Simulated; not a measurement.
# Se2CrK, LDA +U: a self-consistent calculation at fixed positions

Program: an electronic-structure code (development build), plane waves with its own PAW datasets. The cell is strained, with displaced atoms. It was generated, and needn't be a real material.

## Input

Lengths are in Å, energies in eV and positions fractional. Keys for the starting density, mixing and convergence are left out.

```yaml
crystal:
  lattice:
    - [0.141611, 3.869187, -0.009435]
    - [3.289437, -1.811943, -0.021711]
    - [-0.988327, 1.912116, -7.449606]
  atoms:
    - { symbol: Se, position: [0.827524, 0.79303, 0.179118] }
    - { symbol: Se, position: [0.226812, 0.223617, 0.781291] }
    - { symbol: Cr, position: [0.567622, 0.056981, 0.026408], spin: 3.0 }
    - { symbol: K, position: [0.992648, 0.503389, 0.50239] }
kpoints:
  mp_grid: { grid: [5, 5, 3], shift: [0.5, 0.0, 0.0] }
magnetization:
  spin_polarized: true
scf:
  occupations: { method: methfessel_paxton, width: 0.0142 }
hamiltonian:
  pseudopotentials: { kind: paw }
  xc: lda
  hubbard:
    projectors: all-electron-ortho-atomic
    sites: [{ species: Cr, l: d, u_eff: 2.97 }]
    double_counting: amf
basis:
  ecutwfc: 420
```

## Result

- Free energy: -15588.3472 eV per cell, -3897.0868 eV per atom (its zero depends on the PAW datasets)
- Energy extrapolated to zero smearing: -15588.3472 eV per cell
- Valence electrons: 55
- k-points at the start of the run: 38
- Spin: collinear
- Total spin moment of the cell: about 1.0 μB

Electrons near each atom are the smooth valence density's integral over a sphere (radii in Å: Se 1.40, Cr 1.40, K 1.40). The spheres may overlap, only waves up to 11 Å⁻¹ are summed, and the values aren't ionic charges. The spin moments are the program's own, from other spheres that don't overlap.

| Atom | Electrons | Spin moment, μB |
|---|---|---|
| Se 1 | 15.15 | 0.01 |
| Se 2 | 14.93 | 0.03 |
| Cr 3 | 13.05 | 0.78 |
| K 4 | 7.91 | 0.00 |

Eigenvalues of the Hubbard occupation matrices (spin up; spin down):

- Cr 3 3d: 0.08 0.38 0.41 0.98 0.98; 0.10 0.11 0.34 0.42 0.99

Long-wave Fourier components of the smooth valence density, as its integral over the cell times exp(-iG·r), in electrons:

| h k l | d, Å | Re | Im |
|---|---|---|---|
| 0 0 1 | 7.453 | 14.2 | -0.76 |
| 0 0 2 | 3.727 | -3.38 | -8.45 |
| 1 0 0 | 3.410 | 3.70 | 3.17 |
| 0 1 0 | 3.324 | 8.80 | -3.59 |
| 1 0 1 | 3.314 | 9.53 | 4.29 |
| 1 -1 1 | 3.210 | 0.94 | 2.53 |
| 0 1 -1 | 3.198 | -4.35 | 1.56 |
| 1 -1 0 | 3.120 | 7.38 | -2.33 |
| 1 0 -1 | 2.925 | -30.3 | 7.07 |
| 0 1 1 | 2.896 | 33.9 | -3.24 |
| 1 -1 2 | 2.802 | -30.5 | 0.95 |
| 1 0 2 | 2.751 | 4.81 | 6.66 |
| 0 1 -2 | 2.663 | -10.4 | 4.23 |
| 1 -1 -1 | 2.632 | 3.77 | -2.41 |

This state isn't known to be the ground state.
